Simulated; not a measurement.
# Pt6BiSn, PBE: a self-consistent calculation at fixed positions

Program: an electronic-structure code (development build), plane waves with its own PAW datasets. The cell is a known structure type with other elements put in, at an estimated volume. It was generated, and needn't be a real material.

## Input

Lengths are in Å, energies in eV and positions fractional. Keys for the starting density, mixing and convergence are left out.

```yaml
crystal:
  lattice:
    - [6.019503, 0.0, 0.0]
    - [-3.009752, 5.21305, 0.0]
    - [-3.009752, 1.737683, 5.354354]
  atoms:
    - { symbol: Pt, position: [0.421, 0.981, 0.249] }
    - { symbol: Pt, position: [0.019, 0.191, 0.249] }
    - { symbol: Pt, position: [0.809, 0.579, 0.249] }
    - { symbol: Pt, position: [0.579, 0.019, 0.751] }
    - { symbol: Pt, position: [0.981, 0.809, 0.751] }
    - { symbol: Pt, position: [0.191, 0.421, 0.751] }
    - { symbol: Bi, position: [0.5, 0.5, 0.5] }
    - { symbol: Sn, position: [0.0, 0.0, 0.0] }
kpoints:
  mp_grid: { grid: [4, 4, 4], shift: [0.0, 0.0, 0.5] }
magnetization:
  spin_polarized: false
scf:
  occupations: { method: fermi_dirac }
  lower_state_search: "off"
hamiltonian:
  pseudopotentials: { kind: paw }
  xc: pbe
basis:
  ecutwfc: 420
```

## Result

- Free energy: -93551.5521 eV per cell, -11693.9440 eV per atom (its zero depends on the PAW datasets)
- Energy extrapolated to zero smearing: -93551.4716 eV per cell
- Valence electrons: 137
- k-points at the start of the run: 12
- Spin: not polarised

Electrons near each atom are the smooth valence density's integral over a sphere (radii in Å: Pt 1.40, Bi 1.40, Sn 1.40). The spheres may overlap, only waves up to 11 Å⁻¹ are summed, and the values aren't ionic charges.

| Atom | Electrons |
|---|---|
| Pt 1 | 16.95 |
| Pt 2 | 16.95 |
| Pt 3 | 16.95 |
| Pt 4 | 16.95 |
| Pt 5 | 16.95 |
| Pt 6 | 16.95 |
| Bi 7 | 12.94 |
| Sn 8 | 13.97 |

Long-wave Fourier components of the smooth valence density, as its integral over the cell times exp(-iG·r), in electrons:

| h k l | d, Å | Re | Im |
|---|---|---|---|
| 0 0 1 | 5.354 | 0.25 | 0.00 |
| 1 0 0 | 4.958 | 13.8 | 0.00 |
| 1 -1 -1 | 4.958 | 13.8 | 0.00 |
| 0 1 0 | 4.958 | 13.8 | 0.00 |
| 1 -1 0 | 4.373 | 11.8 | 0.00 |
| 1 0 -1 | 4.373 | 11.8 | 0.00 |
| 0 1 1 | 4.373 | 11.8 | 0.00 |
| 0 1 -1 | 3.181 | 24.4 | 0.00 |
| 1 0 1 | 3.181 | 24.4 | 0.00 |
| 1 -1 -2 | 3.181 | 24.4 | 0.00 |
| 2 -1 -1 | 3.010 | -12.9 | 0.00 |
| 1 1 0 | 3.010 | -12.9 | 0.00 |
| 1 -2 -1 | 3.010 | -12.9 | 0.00 |
| 1 -1 1 | 2.735 | -9.16 | 0.00 |

This state isn't known to be the ground state.
